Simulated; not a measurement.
# PdK2O6H4, r2SCAN: a self-consistent calculation at fixed positions

Program: an electronic-structure code (development build), plane waves with its own PAW datasets. The cell is a known structure type with other elements put in, at an estimated volume. It was generated, and needn't be a real material.

## Input

Lengths are in Å, energies in eV and positions fractional. Keys for the starting density, mixing and convergence are left out.

```yaml
crystal:
  lattice:
    - [0.0, 5.641986, 0.0]
    - [5.641986, 0.0, 0.0]
    - [2.820993, 2.820993, -4.756032]
  atoms:
    - { symbol: Pd, position: [0.5, 0.5, 0.0] }
    - { symbol: K, position: [0.25, 0.75, 0.5] }
    - { symbol: K, position: [0.75, 0.25, 0.5] }
    - { symbol: O, position: [0.3147, 0.3147, 0.3706] }
    - { symbol: O, position: [0.6853, 0.6853, 0.6294] }
    - { symbol: O, position: [0.752, 0.752, 0.0] }
    - { symbol: O, position: [0.752, 0.248, 0.0] }
    - { symbol: O, position: [0.248, 0.248, 0.0] }
    - { symbol: O, position: [0.248, 0.752, 0.0] }
    - { symbol: H, position: [0.874797, 0.874797, 0.0] }
    - { symbol: H, position: [0.874797, 0.125203, 0.0] }
    - { symbol: H, position: [0.125203, 0.125203, 0.0] }
    - { symbol: H, position: [0.125203, 0.874797, 0.0] }
kpoints:
  mp_grid: { grid: [4, 4, 4], shift: [0.0, 0.0, 0.0] }
magnetization:
  spin_polarized: false
scf:
  occupations: { method: cold, width: 0.1564 }
  lower_state_search: "off"
hamiltonian:
  pseudopotentials: { kind: paw }
  xc: r2scan
basis:
  ecutwfc: 500
```

## Result

- Free energy: -13535.7456 eV per cell, -1041.2112 eV per atom (its zero depends on the PAW datasets)
- Energy extrapolated to zero smearing: -13535.7076 eV per cell
- Valence electrons: 76
- k-points at the start of the run: 13
- Spin: not polarised

Electrons near each atom are the smooth valence density's integral over a sphere (radii in Å: Pd 1.40, K 1.40, O 0.95, H 0.66). The spheres may overlap, only waves up to 11 Å⁻¹ are summed, and the values aren't ionic charges.

| Atom | Electrons |
|---|---|
| Pd 1 | 18.42 |
| K 2 | 7.82 |
| K 3 | 7.82 |
| O 4 | 5.60 |
| O 5 | 5.60 |
| O 6 | 5.80 |
| O 7 | 5.80 |
| O 8 | 5.80 |
| O 9 | 5.80 |
| H 10 | 1.03 |
| H 11 | 1.03 |
| H 12 | 1.03 |
| H 13 | 1.03 |

Long-wave Fourier components of the smooth valence density, as its integral over the cell times exp(-iG·r), in electrons:

| h k l | d, Å | Re | Im |
|---|---|---|---|
| 0 1 0 | 4.853 | -16.6 | 0.00 |
| 0 1 1 | 4.853 | -16.6 | 0.00 |
| 1 0 0 | 4.853 | -16.6 | 0.00 |
| 1 0 1 | 4.853 | -16.6 | 0.00 |
| 0 0 1 | 4.756 | 18.1 | 0.00 |
| 1 1 1 | 3.990 | 12.3 | 0.00 |
| 1 -1 0 | 3.990 | 12.3 | 0.00 |
| 1 1 0 | 3.057 | 16.4 | 0.00 |
| 1 1 2 | 3.057 | 16.4 | 0.00 |
| 1 -1 1 | 3.057 | 16.4 | 0.00 |
| 1 -1 -1 | 3.057 | 16.4 | 0.00 |
| 0 2 1 | 2.821 | 11.3 | 0.00 |
| 2 0 1 | 2.821 | 11.3 | 0.00 |
| 0 1 2 | 2.764 | -1.15 | 0.00 |

This state isn't known to be the ground state.
